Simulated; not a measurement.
# OC2H6, revPBE: a self-consistent calculation at fixed positions

Program: an electronic-structure code (development build), plane waves with its own PAW datasets. The system is an isolated atom, molecule or cluster in a periodic box.

## Input

Lengths are in Å, energies in eV and positions fractional. Keys for the starting density, mixing and convergence are left out.

```yaml
crystal:
  lattice:
    - [11.998321, 0.0, 0.0]
    - [0.0, 12.132868, 0.0]
    - [0.0, 0.0, 11.398706]
  atoms:
    - { symbol: O, position: [0.435214061, 0.559949821, 0.40377173] }
    - { symbol: C, position: [0.492853415, 0.557250513, 0.513528857] }
    - { symbol: C, position: [0.548037788, 0.445671253, 0.517810646] }
    - { symbol: H, position: [0.383593274, 0.617407182, 0.415523962] }
    - { symbol: H, position: [0.424849865, 0.550776837, 0.581613037] }
    - { symbol: H, position: [0.54585623, 0.62066056, 0.528048954] }
    - { symbol: H, position: [0.616406726, 0.452198539, 0.59622827] }
    - { symbol: H, position: [0.578292279, 0.420459813, 0.446693522] }
    - { symbol: H, position: [0.496784466, 0.37933944, 0.563744483] }
kpoints:
  mp_grid: { grid: [1, 1, 1], shift: [0.0, 0.0, 0.0] }
magnetization:
  spin_polarized: false
scf:
  occupations: { method: gaussian, width: 0.0543 }
  lower_state_search: "off"
hamiltonian:
  pseudopotentials: { kind: paw }
  xc: revpbe
basis:
  ecutwfc: 420
```

## Result

- Free energy: -1167.9910 eV per cell, -129.7768 eV per atom (its zero depends on the PAW datasets)
- Energy extrapolated to zero smearing: -1167.9910 eV per cell
- Valence electrons: 20
- k-points at the start of the run: 1
- Spin: not polarised

Electrons near each atom are the smooth valence density's integral over a sphere (radii in Å: O 0.95, C 1.06, H 0.66). The spheres may overlap, only waves up to 11 Å⁻¹ are summed, and the values aren't ionic charges.

| Atom | Electrons |
|---|---|
| O 1 | 5.98 |
| C 2 | 4.85 |
| C 3 | 4.66 |
| H 4 | 1.14 |
| H 5 | 0.86 |
| H 6 | 1.00 |
| H 7 | 0.75 |
| H 8 | 1.09 |
| H 9 | 0.83 |

Long-wave Fourier components of the smooth valence density, as its integral over the cell times exp(-iG·r), in electrons:

| h k l | d, Å | Re | Im |
|---|---|---|---|
| 0 1 0 | 12.133 | -17.6 | 2.35 |
| 1 0 0 | 11.998 | -18.1 | -1.06 |
| 0 0 1 | 11.399 | -17.7 | -1.92 |
| 1 1 0 | 8.531 | 17.9 | -1.19 |
| 1 -1 0 | 8.531 | 13.9 | 3.08 |
| 0 1 1 | 8.307 | 17.1 | -0.14 |
| 0 1 -1 | 8.307 | 14.0 | -3.64 |
| 1 0 1 | 8.264 | 14.2 | 2.32 |
| 1 0 -1 | 8.264 | 17.8 | -1.06 |
| 1 1 1 | 6.830 | -15.5 | -0.92 |
| 1 1 -1 | 6.830 | -16.0 | 3.23 |
| 1 -1 1 | 6.830 | -9.51 | -3.33 |
| 1 -1 -1 | 6.830 | -15.4 | -1.25 |
| 0 2 0 | 6.066 | 11.7 | -3.96 |

This state isn't known to be the ground state.
